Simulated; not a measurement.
# F6NiNb, r2SCAN: a self-consistent calculation at fixed positions

Program: an electronic-structure code (development build), plane waves with its own PAW datasets. The cell is a known structure type with other elements put in, then strained and with its atoms displaced. It was generated, and needn't be a real material.

## Input

Lengths are in Å, energies in eV and positions fractional. Keys for the starting density, mixing and convergence are left out.

```yaml
crystal:
  lattice:
    - [5.363711, 0.103646, 0.009603]
    - [-2.592096, 4.550048, 0.105685]
    - [-2.643625, 1.592543, 4.708214]
  atoms:
    - { symbol: F, position: [0.343565, 0.25428, 0.261046] }
    - { symbol: F, position: [0.743947, 0.826187, 0.264149] }
    - { symbol: F, position: [0.176232, 0.650619, 0.263469] }
    - { symbol: F, position: [0.655902, 0.746026, 0.740525] }
    - { symbol: F, position: [0.255624, 0.17829, 0.737515] }
    - { symbol: F, position: [0.83407, 0.351869, 0.740266] }
    - { symbol: Ni, position: [0.99314, 0.999696, 3.7e-05] }
    - { symbol: Nb, position: [0.507212, 0.504335, 0.50254] }
kpoints:
  mp_grid: { grid: [4, 4, 4], shift: [0.0, 0.0, 0.0] }
magnetization:
  spin_polarized: false
scf:
  occupations: { method: tetrahedron }
  lower_state_search: "off"
hamiltonian:
  pseudopotentials: { kind: paw }
  xc: r2scan
basis:
  ecutwfc: 500
```

## Result

- Free energy: -15271.4621 eV per cell, -1908.9328 eV per atom (its zero depends on the PAW datasets)
- Valence electrons: 73
- k-points at the start of the run: 36
- Spin: not polarised

Electrons near each atom are the smooth valence density's integral over a sphere (radii in Å: F 0.96, Ni 1.38, Nb 1.40). The spheres may overlap, only waves up to 11 Å⁻¹ are summed, and the values aren't ionic charges.

| Atom | Electrons |
|---|---|
| F 1 | 6.75 |
| F 2 | 6.79 |
| F 3 | 6.79 |
| F 4 | 6.77 |
| F 5 | 6.78 |
| F 6 | 6.80 |
| Ni 7 | 17.47 |
| Nb 8 | 12.20 |

Long-wave Fourier components of the smooth valence density, as its integral over the cell times exp(-iG·r), in electrons:

| h k l | d, Å | Re | Im |
|---|---|---|---|
| 0 0 1 | 4.672 | 3.65 | 0.16 |
| 1 0 0 | 4.501 | 5.02 | 0.83 |
| 1 -1 -1 | 4.359 | 4.85 | 0.56 |
| 0 1 0 | 4.307 | 4.48 | 0.23 |
| 0 1 1 | 3.929 | 31.7 | -0.65 |
| 1 0 -1 | 3.863 | 31.7 | 0.18 |
| 1 -1 0 | 3.782 | 31.6 | 0.94 |
| 1 0 1 | 2.848 | 11.9 | 0.61 |
| 1 -1 -2 | 2.807 | 12.0 | 0.29 |
| 0 1 -1 | 2.725 | 11.8 | 0.05 |
| 1 1 0 | 2.705 | 5.34 | 0.09 |
| 2 -1 -1 | 2.680 | 5.72 | 1.10 |
| 1 -2 -1 | 2.617 | 6.63 | 0.78 |
| 0 1 2 | 2.445 | 7.35 | 0.32 |

This state isn't known to be the ground state.
